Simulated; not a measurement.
# PPr, PBE: a self-consistent calculation at fixed positions

Program: an electronic-structure code (development build), plane waves with its own PAW datasets. The cell is a known structure type with other elements put in, at an estimated volume. It was generated, and needn't be a real material.

## Input

Lengths are in Å, energies in eV and positions fractional. Keys for the starting density, mixing and convergence are left out.

```yaml
crystal:
  lattice:
    - [0.0, 2.99787, 2.99787]
    - [2.99787, 0.0, 2.99787]
    - [2.99787, 2.99787, 0.0]
  atoms:
    - { symbol: P, position: [0.5, 0.5, 0.5] }
    - { symbol: Pr, position: [0.0, 0.0, 0.0] }
kpoints:
  mp_grid: { grid: [5, 5, 5], shift: [0.0, 0.0, 0.0] }
magnetization:
  spin_polarized: false
scf:
  occupations: { method: fermi_dirac }
  lower_state_search: "off"
hamiltonian:
  pseudopotentials: { kind: paw }
  xc: pbe
basis:
  ecutwfc: 420
```

## Result

- Free energy: -7692.7171 eV per cell, -3846.3585 eV per atom (its zero depends on the PAW datasets)
- Energy extrapolated to zero smearing: -7692.4831 eV per cell
- Valence electrons: 18
- k-points at the start of the run: 10
- Spin: not polarised

Electrons near each atom are the smooth valence density's integral over a sphere (radii in Å: P 1.39, Pr 1.40). The spheres may overlap, only waves up to 11 Å⁻¹ are summed, and the values aren't ionic charges.

| Atom | Electrons |
|---|---|
| P 1 | 4.48 |
| Pr 2 | 10.33 |

Long-wave Fourier components of the smooth valence density, as its integral over the cell times exp(-iG·r), in electrons:

| h k l | d, Å | Re | Im |
|---|---|---|---|
| 0 0 1 | 3.462 | 4.26 | 0.00 |
| 0 1 0 | 3.462 | 4.26 | 0.00 |
| 1 0 0 | 3.462 | 4.26 | 0.00 |
| 1 1 1 | 3.462 | 4.26 | 0.00 |
| 0 1 1 | 2.998 | 7.36 | 0.00 |
| 1 0 1 | 2.998 | 7.36 | 0.00 |
| 1 1 0 | 2.998 | 7.36 | 0.00 |
| 1 2 1 | 2.120 | 3.31 | 0.00 |
| 2 1 1 | 2.120 | 3.31 | 0.00 |
| 0 1 -1 | 2.120 | 3.31 | 0.00 |
| 1 0 -1 | 2.120 | 3.31 | 0.00 |
| 1 1 2 | 2.120 | 3.31 | 0.00 |
| 1 -1 0 | 2.120 | 3.31 | 0.00 |
| 0 1 2 | 1.808 | 1.71 | 0.00 |

This state isn't known to be the ground state.
